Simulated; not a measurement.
# IrSe6Sr, PBE: a self-consistent calculation at fixed positions

Program: an electronic-structure code (development build), plane waves with its own PAW datasets. The cell is a known structure type with other elements put in, at an estimated volume. It was generated, and needn't be a real material.

## Input

Lengths are in Å, energies in eV and positions fractional. Keys for the starting density, mixing and convergence are left out.

```yaml
crystal:
  lattice:
    - [4.496073, 2.595814, 2.951221]
    - [-4.496073, 2.595814, 2.951221]
    - [0.0, -5.191617, 2.951221]
  atoms:
    - { symbol: Ir, position: [0.0, 0.0, 0.0] }
    - { symbol: Se, position: [0.2369, 0.3236, 0.9315] }
    - { symbol: Se, position: [0.9315, 0.2369, 0.3236] }
    - { symbol: Se, position: [0.3236, 0.9315, 0.2369] }
    - { symbol: Se, position: [0.7631, 0.6764, 0.0685] }
    - { symbol: Se, position: [0.0685, 0.7631, 0.6764] }
    - { symbol: Se, position: [0.6764, 0.0685, 0.7631] }
    - { symbol: Sr, position: [0.5, 0.5001, 0.5] }
kpoints:
  mp_grid: { grid: [3, 3, 3], shift: [0.5, 0.5, 0.5] }
magnetization:
  spin_polarized: false
scf:
  occupations: { method: cold, width: 0.0338 }
  lower_state_search: "off"
hamiltonian:
  pseudopotentials: { kind: paw }
  xc: pbe
basis:
  ecutwfc: 420
```

## Result

- Free energy: -48294.9640 eV per cell, -6036.8705 eV per atom (its zero depends on the PAW datasets)
- Energy extrapolated to zero smearing: -48294.9622 eV per cell
- Valence electrons: 123
- k-points at the start of the run: 14
- Spin: not polarised

Electrons near each atom are the smooth valence density's integral over a sphere (radii in Å: Ir 1.40, Se 1.40, Sr 1.40). The spheres may overlap, only waves up to 11 Å⁻¹ are summed, and the values aren't ionic charges.

| Atom | Electrons |
|---|---|
| Ir 1 | 16.53 |
| Se 2 | 14.91 |
| Se 3 | 14.91 |
| Se 4 | 14.91 |
| Se 5 | 14.91 |
| Se 6 | 14.91 |
| Se 7 | 14.91 |
| Sr 8 | 7.92 |

Long-wave Fourier components of the smooth valence density, as its integral over the cell times exp(-iG·r), in electrons:

| h k l | d, Å | Re | Im |
|---|---|---|---|
| 0 1 0 | 5.847 | 22.4 | 0.00 |
| 1 0 0 | 5.847 | 22.4 | 0.00 |
| 0 0 1 | 5.847 | 22.4 | 0.00 |
| 1 0 -1 | 4.496 | 12.7 | 0.00 |
| 0 1 -1 | 4.496 | 12.7 | 0.00 |
| 1 -1 0 | 4.496 | 12.7 | 0.00 |
| 1 1 0 | 3.849 | 6.19 | 0.00 |
| 0 1 1 | 3.849 | 6.19 | 0.00 |
| 1 0 1 | 3.849 | 6.19 | 0.00 |
| 1 1 -1 | 3.564 | 26.7 | 0.00 |
| 1 -1 1 | 3.564 | 26.7 | 0.00 |
| 1 -1 -1 | 3.564 | 26.7 | 0.00 |
| 1 1 1 | 2.951 | -58.6 | 0.00 |
| 0 2 0 | 2.924 | -5.97 | -0.01 |

This state isn't known to be the ground state.
